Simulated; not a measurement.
# Ir6Mo2, r2SCAN: a self-consistent calculation at fixed positions

Program: an electronic-structure code (development build), plane waves with its own PAW datasets. The cell matches entry 1523680 of the Crystallography Open Database, at 1.031 times its volume per atom.

## Input

Lengths are in Å, energies in eV and positions fractional. Keys for the starting density, mixing and convergence are left out.

```yaml
crystal:
  lattice:
    - [5.54323209, 0.0, 0.0]
    - [-2.77161605, 4.80057841, 0.0]
    - [0.0, 0.0, 4.42993853]
  atoms:
    - { symbol: Ir, position: [0.833, 0.666, 0.25], spin: 1.0 }
    - { symbol: Ir, position: [0.167, 0.833, 0.75], spin: 1.0 }
    - { symbol: Ir, position: [0.334, 0.167, 0.25], spin: 1.0 }
    - { symbol: Ir, position: [0.167, 0.334, 0.75], spin: 1.0 }
    - { symbol: Ir, position: [0.833, 0.167, 0.25], spin: 1.0 }
    - { symbol: Ir, position: [0.666, 0.833, 0.75], spin: 1.0 }
    - { symbol: Mo, position: [0.3333, 0.6667, 0.25], spin: -2.0 }
    - { symbol: Mo, position: [0.6666, 0.3333, 0.75], spin: -2.0 }
kpoints:
  mp_grid: { grid: [4, 4, 4], shift: [0.0, 0.0, 0.5] }
magnetization:
  spin_polarized: true
scf:
  occupations: { method: cold, width: 0.0457 }
hamiltonian:
  pseudopotentials: { kind: paw }
  xc: r2scan
basis:
  ecutwfc: 500
```

## Result

- Free energy: -81630.4180 eV per cell, -10203.8023 eV per atom (its zero depends on the PAW datasets)
- Energy extrapolated to zero smearing: -81630.4190 eV per cell
- Valence electrons: 130
- k-points at the start of the run: 14
- Spin: collinear, with every site's spin moment under 0.01 μB

Electrons near each atom are the smooth valence density's integral over a sphere (radii in Å: Ir 1.40, Mo 1.40). The spheres may overlap, only waves up to 11 Å⁻¹ are summed, and the values aren't ionic charges.

| Atom | Electrons |
|---|---|
| Ir 1 | 16.19 |
| Ir 2 | 16.19 |
| Ir 3 | 16.19 |
| Ir 4 | 16.19 |
| Ir 5 | 16.19 |
| Ir 6 | 16.19 |
| Mo 7 | 12.76 |
| Mo 8 | 12.76 |

Long-wave Fourier components of the smooth valence density, as its integral over the cell times exp(-iG·r), in electrons:

| h k l | d, Å | Re | Im |
|---|---|---|---|
| 1 0 0 | 4.801 | 2.56 | 0.00 |
| 1 -1 0 | 4.801 | 2.56 | 0.00 |
| 0 1 0 | 4.801 | 2.56 | 0.00 |
| 1 0 1 | 3.256 | 4.29 | 0.00 |
| 1 0 -1 | 3.256 | -4.29 | 0.00 |
| 1 -1 1 | 3.256 | -4.29 | 0.00 |
| 1 -1 -1 | 3.256 | 4.29 | 0.00 |
| 0 1 1 | 3.256 | -4.29 | 0.00 |
| 0 1 -1 | 3.256 | 4.29 | 0.00 |
| 2 -1 0 | 2.772 | -4.29 | 0.01 |
| 1 1 0 | 2.772 | -4.29 | 0.00 |
| 1 -2 0 | 2.772 | -4.29 | 0.00 |
| 2 0 0 | 2.400 | -28.6 | 0.00 |
| 2 -2 0 | 2.400 | -28.6 | 0.00 |

This state isn't known to be the ground state.
